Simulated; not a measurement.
# Ce2P4O12H4, a composed functional: a self-consistent calculation at fixed positions

Program: an electronic-structure code (development build), plane waves with its own PAW datasets. The cell is strained, with displaced atoms. It was generated, and needn't be a real material.

## Input

Lengths are in Å, energies in eV and positions fractional. Keys for the starting density, mixing and convergence are left out.

```yaml
crystal:
  lattice:
    - [2.801347, 4.847005, 0.013876]
    - [-2.820099, 4.857831, -0.001553]
    - [0.030445, 0.01404, 11.102028]
  atoms:
    - { symbol: Ce, position: [0.992775, 0.011679, 0.253009] }
    - { symbol: Ce, position: [0.001394, 0.004619, 0.747628] }
    - { symbol: P, position: [0.664423, 0.667776, 0.101909] }
    - { symbol: P, position: [0.667, 0.658725, 0.594564] }
    - { symbol: P, position: [0.333471, 0.329668, 0.400508] }
    - { symbol: P, position: [0.337239, 0.3347, 0.903051] }
    - { symbol: O, position: [0.82205, 0.806514, 0.140398] }
    - { symbol: O, position: [0.819033, 0.82036, 0.638461] }
    - { symbol: O, position: [0.366144, 0.815667, 0.137794] }
    - { symbol: O, position: [0.373625, 0.820466, 0.637184] }
    - { symbol: O, position: [0.81603, 0.369127, 0.135255] }
    - { symbol: O, position: [0.813978, 0.369578, 0.638066] }
    - { symbol: O, position: [0.627171, 0.181982, 0.363746] }
    - { symbol: O, position: [0.62358, 0.190266, 0.86029] }
    - { symbol: O, position: [0.183493, 0.176252, 0.36408] }
    - { symbol: O, position: [0.181641, 0.177512, 0.859322] }
    - { symbol: O, position: [0.185658, 0.627375, 0.362286] }
    - { symbol: O, position: [0.195168, 0.620732, 0.863192] }
    - { symbol: H, position: [0.666559, 0.666418, 0.471422] }
    - { symbol: H, position: [0.660056, 0.666295, 0.971981] }
    - { symbol: H, position: [0.337709, 0.325054, 0.02908] }
    - { symbol: H, position: [0.3369, 0.335426, 0.529653] }
kpoints:
  mp_grid: { grid: [4, 4, 2], shift: [0.5, 0.0, 0.5] }
magnetization:
  spin_polarized: false
scf:
  occupations: { method: gaussian, width: 0.0435 }
hamiltonian:
  pseudopotentials: { kind: paw }
  xc: { exchange: r2scan, correlation: pbe }
basis:
  ecutwfc: 500
```

## Result

- Free energy: -23120.1885 eV per cell, -1050.9177 eV per atom (its zero depends on the PAW datasets)
- Energy extrapolated to zero smearing: -23120.1885 eV per cell
- Valence electrons: 120
- k-points at the start of the run: 16
- Spin: not polarised

Electrons near each atom are the smooth valence density's integral over a sphere (radii in Å: Ce 1.40, P 1.39, O 0.95, H 0.66). The spheres may overlap, only waves up to 11 Å⁻¹ are summed, and the values aren't ionic charges.

| Atom | Electrons |
|---|---|
| Ce 1 | 9.46 |
| Ce 2 | 9.48 |
| P 3 | 9.17 |
| P 4 | 8.79 |
| P 5 | 9.09 |
| P 6 | 9.16 |
| O 7 | 5.99 |
| O 8 | 5.90 |
| O 9 | 5.99 |
| O 10 | 6.00 |
| O 11 | 6.00 |
| O 12 | 6.02 |
| O 13 | 6.03 |
| O 14 | 6.04 |
| O 15 | 5.99 |
| O 16 | 5.92 |
| O 17 | 5.97 |
| O 18 | 6.03 |
| H 19 | 0.81 |
| H 20 | 0.76 |
| H 21 | 0.79 |
| H 22 | 0.76 |

Long-wave Fourier components of the smooth valence density, as its integral over the cell times exp(-iG·r), in electrons:

| h k l | d, Å | Re | Im |
|---|---|---|---|
| 0 0 1 | 11.102 | -0.60 | 0.01 |
| 0 0 2 | 5.551 | -19.9 | 0.05 |
| 0 1 0 | 4.872 | 10.4 | -1.00 |
| 1 0 0 | 4.856 | 9.98 | -0.18 |
| 1 1 0 | 4.852 | 10.8 | -0.78 |
| 0 1 -1 | 4.467 | -1.44 | -0.03 |
| 1 0 1 | 4.459 | 0.08 | -0.75 |
| 0 1 1 | 4.456 | -0.52 | 0.16 |
| 1 1 1 | 4.450 | 0.18 | 0.28 |
| 1 1 -1 | 4.442 | 0.03 | -0.42 |
| 1 0 -1 | 4.439 | -0.67 | 0.17 |
| 0 0 3 | 3.701 | 0.07 | -0.49 |
| 0 1 -2 | 3.668 | -43.5 | 0.33 |
| 1 0 2 | 3.666 | 13.0 | -0.91 |

This state isn't known to be the ground state.
